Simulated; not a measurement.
# Te6CaSn, PBE with spin-orbit coupling: a self-consistent calculation at fixed positions

Program: an electronic-structure code (development build), plane waves with its own PAW datasets. The cell is a known structure type with other elements put in, at an estimated volume. It was generated, and needn't be a real material.

## Input

Lengths are in Å, energies in eV and positions fractional. Keys for the starting density, mixing and convergence are left out.

```yaml
crystal:
  lattice:
    - [0.0, 5.38672, 5.38672]
    - [5.38672, 0.0, 5.38672]
    - [5.38672, 5.38672, 0.0]
  atoms:
    - { symbol: Te, position: [0.75, 0.25, 0.25] }
    - { symbol: Te, position: [0.25, 0.75, 0.25] }
    - { symbol: Te, position: [0.25, 0.75, 0.75] }
    - { symbol: Te, position: [0.75, 0.25, 0.75] }
    - { symbol: Te, position: [0.25, 0.25, 0.75] }
    - { symbol: Te, position: [0.75, 0.75, 0.25] }
    - { symbol: Ca, position: [0.5, 0.5, 0.5] }
    - { symbol: Sn, position: [0.0, 0.0, 0.0] }
kpoints:
  mp_grid: { grid: [3, 3, 3], shift: [0.0, 0.0, 0.0] }
magnetization:
  noncollinear: true
  spin_orbit: true
scf:
  occupations: { method: fermi_dirac }
hamiltonian:
  pseudopotentials: { kind: paw_fr }
  xc: pbe
basis:
  ecutwfc: 420
```

## Result

- Free energy: -49735.6979 eV per cell, -6216.9622 eV per atom (its zero depends on the PAW datasets)
- Energy extrapolated to zero smearing: -49735.5665 eV per cell
- Valence electrons: 120
- k-points at the start of the run: 4
- Spin: spinor wavefunctions, with every site's spin moment under 0.01 μB

Electrons near each atom are the smooth valence density's integral over a sphere (radii in Å: Te 1.40, Ca 1.40, Sn 1.40). The spheres may overlap, only waves up to 11 Å⁻¹ are summed, and the values aren't ionic charges.

| Atom | Electrons |
|---|---|
| Te 1 | 14.10 |
| Te 2 | 14.10 |
| Te 3 | 14.10 |
| Te 4 | 14.10 |
| Te 5 | 14.10 |
| Te 6 | 14.10 |
| Ca 7 | 9.07 |
| Sn 8 | 12.52 |

Long-wave Fourier components of the smooth valence density, as its integral over the cell times exp(-iG·r), in electrons:

| h k l | d, Å | Re | Im |
|---|---|---|---|
| 0 0 1 | 6.220 | 3.48 | 0.00 |
| 0 1 0 | 6.220 | 3.48 | 0.00 |
| 1 0 0 | 6.220 | 3.48 | 0.00 |
| 1 1 1 | 6.220 | 3.48 | 0.00 |
| 0 1 1 | 5.387 | 45.8 | 0.00 |
| 1 0 1 | 5.387 | 45.8 | 0.00 |
| 1 1 0 | 5.387 | 45.8 | 0.00 |
| 0 1 -1 | 3.809 | -6.00 | 0.00 |
| 1 0 -1 | 3.809 | -6.00 | 0.00 |
| 1 1 2 | 3.809 | -6.00 | 0.00 |
| 1 2 1 | 3.809 | -6.00 | 0.00 |
| 1 -1 0 | 3.809 | -6.00 | 0.00 |
| 2 1 1 | 3.809 | -6.00 | 0.00 |
| 0 1 2 | 3.248 | 2.66 | 0.00 |

This state isn't known to be the ground state.
